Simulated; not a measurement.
# Fe2V4O8, PBE +U: a self-consistent calculation at fixed positions

Program: an electronic-structure code (development build), plane waves with its own PAW datasets. The cell matches entry 9012329 of the Crystallography Open Database, at 1.040 times its volume per atom.

## Input

Lengths are in Å, energies in eV and positions fractional. Keys for the starting density, mixing and convergence are left out.

```yaml
crystal:
  lattice:
    - [0.0, 4.2826273, 4.2826273]
    - [4.2826273, 0.0, 4.2826273]
    - [4.2826273, 4.2826273, 0.0]
  atoms:
    - { symbol: Fe, position: [0.0, 0.0, 0.0] }
    - { symbol: Fe, position: [0.25, 0.25, 0.25] }
    - { symbol: V, position: [0.625, 0.625, 0.625] }
    - { symbol: V, position: [0.125, 0.625, 0.625] }
    - { symbol: V, position: [0.625, 0.625, 0.125] }
    - { symbol: V, position: [0.625, 0.125, 0.625] }
    - { symbol: O, position: [0.386, 0.386, 0.386] }
    - { symbol: O, position: [0.408, 0.864, 0.864] }
    - { symbol: O, position: [0.386, 0.386, 0.842] }
    - { symbol: O, position: [0.864, 0.408, 0.864] }
    - { symbol: O, position: [0.842, 0.386, 0.386] }
    - { symbol: O, position: [0.864, 0.864, 0.864] }
    - { symbol: O, position: [0.386, 0.842, 0.386] }
    - { symbol: O, position: [0.864, 0.864, 0.408] }
kpoints:
  mp_grid: { grid: [4, 4, 4], shift: [0.0, 0.0, 0.0] }
magnetization:
  spin_polarized: true
scf:
  occupations: { method: cold, width: 0.0486 }
hamiltonian:
  pseudopotentials: { kind: paw }
  xc: pbe
  hubbard:
    projectors: atomic
    sites:
      - { species: Fe, l: d, u_eff: 1.23 }
      - { species: V, l: d, u_eff: 3.81 }
basis:
  ecutwfc: 420
```

## Result

- Free energy: -25142.9484 eV per cell, -1795.9249 eV per atom (its zero depends on the PAW datasets)
- Energy extrapolated to zero smearing: -25142.9484 eV per cell
- Valence electrons: 132
- k-points at the start of the run: 36 (the crystal's symmetry wasn't imposed)
- Spin: collinear
- Total spin moment of the cell: about 0.0 μB

Electrons near each atom are the smooth valence density's integral over a sphere (radii in Å: Fe 1.40, V 1.40, O 0.95). The spheres may overlap, only waves up to 11 Å⁻¹ are summed, and the values aren't ionic charges. The spin moments are the program's own, from other spheres that don't overlap.

| Atom | Electrons | Spin moment, μB |
|---|---|---|
| Fe 1 | 15.52 | -3.23 |
| Fe 2 | 15.52 | -3.23 |
| V 3 | 12.59 | 1.58 |
| V 4 | 12.59 | 1.58 |
| V 5 | 12.59 | 1.58 |
| V 6 | 12.59 | 1.58 |
| O 7 | 5.75 | -0.08 |
| O 8 | 5.75 | -0.08 |
| O 9 | 5.75 | -0.08 |
| O 10 | 5.75 | -0.08 |
| O 11 | 5.75 | -0.08 |
| O 12 | 5.75 | -0.08 |
| O 13 | 5.75 | -0.08 |
| O 14 | 5.75 | -0.08 |

Long-wave Fourier components of the smooth valence density, as its integral over the cell times exp(-iG·r), in electrons:

| h k l | d, Å | Re | Im |
|---|---|---|---|
| 0 0 1 | 4.945 | -4.48 | 4.48 |
| 0 1 0 | 4.945 | -4.48 | 4.48 |
| 1 0 0 | 4.945 | -4.48 | 4.48 |
| 1 1 1 | 4.945 | -4.48 | -4.48 |
| 1 2 1 | 3.028 | 23.5 | 0.00 |
| 2 1 1 | 3.028 | 23.4 | 0.00 |
| 0 1 -1 | 3.028 | 23.4 | 0.00 |
| 1 0 -1 | 3.028 | 23.5 | 0.00 |
| 1 1 2 | 3.028 | 23.5 | 0.00 |
| 1 -1 0 | 3.028 | 23.5 | 0.00 |
| 0 1 2 | 2.583 | 20.1 | 20.1 |
| 0 2 1 | 2.583 | 20.1 | 20.1 |
| 1 0 2 | 2.583 | 19.9 | 19.9 |
| 1 1 -1 | 2.583 | 19.9 | -19.9 |

This state isn't known to be the ground state.
